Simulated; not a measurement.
# Sn4Cu4La2, PBE0: a self-consistent calculation at fixed positions

Program: an electronic-structure code (development build), plane waves with its own PAW datasets. The cell is strained, with displaced atoms. It was generated, and needn't be a real material.

## Input

Lengths are in Å, energies in eV and positions fractional. Keys for the starting density, mixing and convergence are left out.

```yaml
crystal:
  lattice:
    - [4.615921, -0.003828, -0.008388]
    - [-0.003828, 4.406132, 0.009305]
    - [-0.019748, 0.021906, 10.814823]
  atoms:
    - { symbol: Sn, position: [0.995279, 0.499032, 0.891931] }
    - { symbol: Sn, position: [0.517171, 0.976824, 0.117406] }
    - { symbol: Cu, position: [0.010448, 0.501988, 0.629585] }
    - { symbol: Cu, position: [0.504894, 4.0e-05, 0.361019] }
    - { symbol: La, position: [0.997712, 0.488188, 0.243316] }
    - { symbol: La, position: [0.521363, 0.010661, 0.758225] }
    - { symbol: Sn, position: [0.00352, 0.980178, 0.502225] }
    - { symbol: Sn, position: [0.524002, 0.479028, 0.497337] }
    - { symbol: Cu, position: [0.988157, 0.006073, 0.99815] }
    - { symbol: Cu, position: [0.497764, 0.481848, 0.999008] }
kpoints:
  mp_grid: { grid: [2, 3, 1], shift: [0, 0, 0] }
magnetization:
  spin_polarized: false
scf:
  occupations: { method: fermi_dirac }
hamiltonian:
  pseudopotentials: { kind: paw }
  xc: pbe0
basis:
  ecutwfc: 420
```

## Result

The hybrid ran on the mesh above. Its free energy and density were then corrected to a 4×4×2 mesh, by adding the change that a PBE run showed between the two meshes.

- Free energy: -63119.4081 eV per cell, -6311.9408 eV per atom (its zero depends on the PAW datasets)
- Valence electrons: 154
- k-points at the start of the run: 4
- Spin: not polarised

Electrons near each atom are the smooth valence density's integral over a sphere (radii in Å: Sn 1.40, Cu 1.40, La 1.40). The spheres may overlap, only waves up to 11 Å⁻¹ are summed, and the values aren't ionic charges.

| Atom | Electrons |
|---|---|
| Sn 1 | 12.45 |
| Sn 2 | 12.44 |
| Cu 3 | 18.61 |
| Cu 4 | 18.60 |
| La 5 | 8.06 |
| La 6 | 8.06 |
| Sn 7 | 12.33 |
| Sn 8 | 12.34 |
| Cu 9 | 18.71 |
| Cu 10 | 18.68 |

Long-wave Fourier components of the smooth valence density, as its integral over the cell times exp(-iG·r), in electrons:

| h k l | d, Å | Re | Im |
|---|---|---|---|
| 0 0 1 | 10.815 | 7.03 | -1.04 |
| 0 0 2 | 5.407 | 41.9 | 0.39 |
| 1 0 0 | 4.616 | 0.17 | 4.33 |
| 0 1 0 | 4.406 | -0.01 | -1.85 |
| 1 0 -1 | 4.251 | -1.50 | -25.0 |
| 1 0 1 | 4.240 | 0.51 | 27.4 |
| 0 1 1 | 4.086 | 1.22 | -26.8 |
| 0 1 -1 | 4.075 | -0.42 | 23.7 |
| 0 0 3 | 3.605 | 27.0 | 3.97 |
| 1 0 -2 | 3.517 | 3.82 | 15.5 |
| 1 0 2 | 3.504 | 1.98 | -12.5 |
| 0 1 2 | 3.423 | -1.10 | 11.7 |
| 0 1 -2 | 3.409 | -4.44 | -15.0 |
| 1 -1 0 | 3.190 | -8.72 | 0.27 |

This state isn't known to be the ground state.
